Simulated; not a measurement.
# Ga4As4, LDA: a self-consistent calculation at fixed positions

Program: an electronic-structure code (development build), plane waves with its own PAW datasets. The cell is a slab in vacuum. It was generated, and needn't be a real material.

## Input

Lengths are in Å, energies in eV and positions fractional. Keys for the starting density, mixing and convergence are left out.

```yaml
crystal:
  lattice:
    - [4.053324, 0.0, 0.0]
    - [-2.005866, 3.448143, 0.0]
    - [0.0, 0.0, 28.148714]
  atoms:
    - { symbol: Ga, position: [0.326759, 0.711923, 0.104406] }
    - { symbol: Ga, position: [0.628309, 0.337131, 0.218919] }
    - { symbol: Ga, position: [0.984761, 0.000327, 0.341938] }
    - { symbol: Ga, position: [0.329659, 0.628093, 0.456765] }
    - { symbol: As, position: [0.273012, 0.687637, 0.010064] }
    - { symbol: As, position: [0.649347, 0.360236, 0.130676] }
    - { symbol: As, position: [0.980948, 0.999266, 0.25319] }
    - { symbol: As, position: [0.343772, 0.649998, 0.36955] }
kpoints:
  mp_grid: { grid: [5, 5, 1], shift: [0.5, 0.5, 0.0] }
magnetization:
  spin_polarized: false
scf:
  occupations: { method: fermi_dirac, width: 0.0117 }
  lower_state_search: "off"
hamiltonian:
  pseudopotentials: { kind: paw }
  xc: lda
basis:
  ecutwfc: 420
```

## Result

- Free energy: -33920.4632 eV per cell, -4240.0579 eV per atom (its zero depends on the PAW datasets)
- Energy extrapolated to zero smearing: -33920.4615 eV per cell
- Valence electrons: 112
- k-points at the start of the run: 13
- Spin: not polarised

Electrons near each atom are the smooth valence density's integral over a sphere (radii in Å: Ga 1.40, As 1.40). The spheres may overlap, only waves up to 11 Å⁻¹ are summed, and the values aren't ionic charges.

| Atom | Electrons |
|---|---|
| Ga 1 | 12.12 |
| Ga 2 | 12.07 |
| Ga 3 | 12.15 |
| Ga 4 | 11.64 |
| As 5 | 13.48 |
| As 6 | 14.20 |
| As 7 | 14.13 |
| As 8 | 14.26 |

Long-wave Fourier components of the smooth valence density, as its integral over the cell times exp(-iG·r), in electrons:

| h k l | d, Å | Re | Im |
|---|---|---|---|
| 0 0 1 | 28.149 | 7.83 | -72.5 |
| 0 0 2 | 14.074 | -4.96 | -0.19 |
| 0 0 3 | 9.383 | 6.95 | -18.4 |
| 0 0 4 | 7.037 | -4.67 | -0.31 |
| 0 0 5 | 5.630 | 4.03 | -0.44 |
| 0 0 6 | 4.691 | 2.06 | 1.85 |
| 0 0 7 | 4.021 | -4.09 | 15.2 |
| 0 0 8 | 3.519 | 40.5 | 28.7 |
| 1 0 0 | 3.504 | -9.58 | -19.1 |
| 1 -1 0 | 3.485 | -7.95 | 13.8 |
| 1 0 1 | 3.477 | -7.20 | 4.75 |
| 1 0 -1 | 3.477 | -8.24 | 2.88 |
| 1 -1 1 | 3.459 | -18.1 | -21.0 |
| 1 -1 -1 | 3.459 | -16.8 | -9.02 |

This state isn't known to be the ground state.
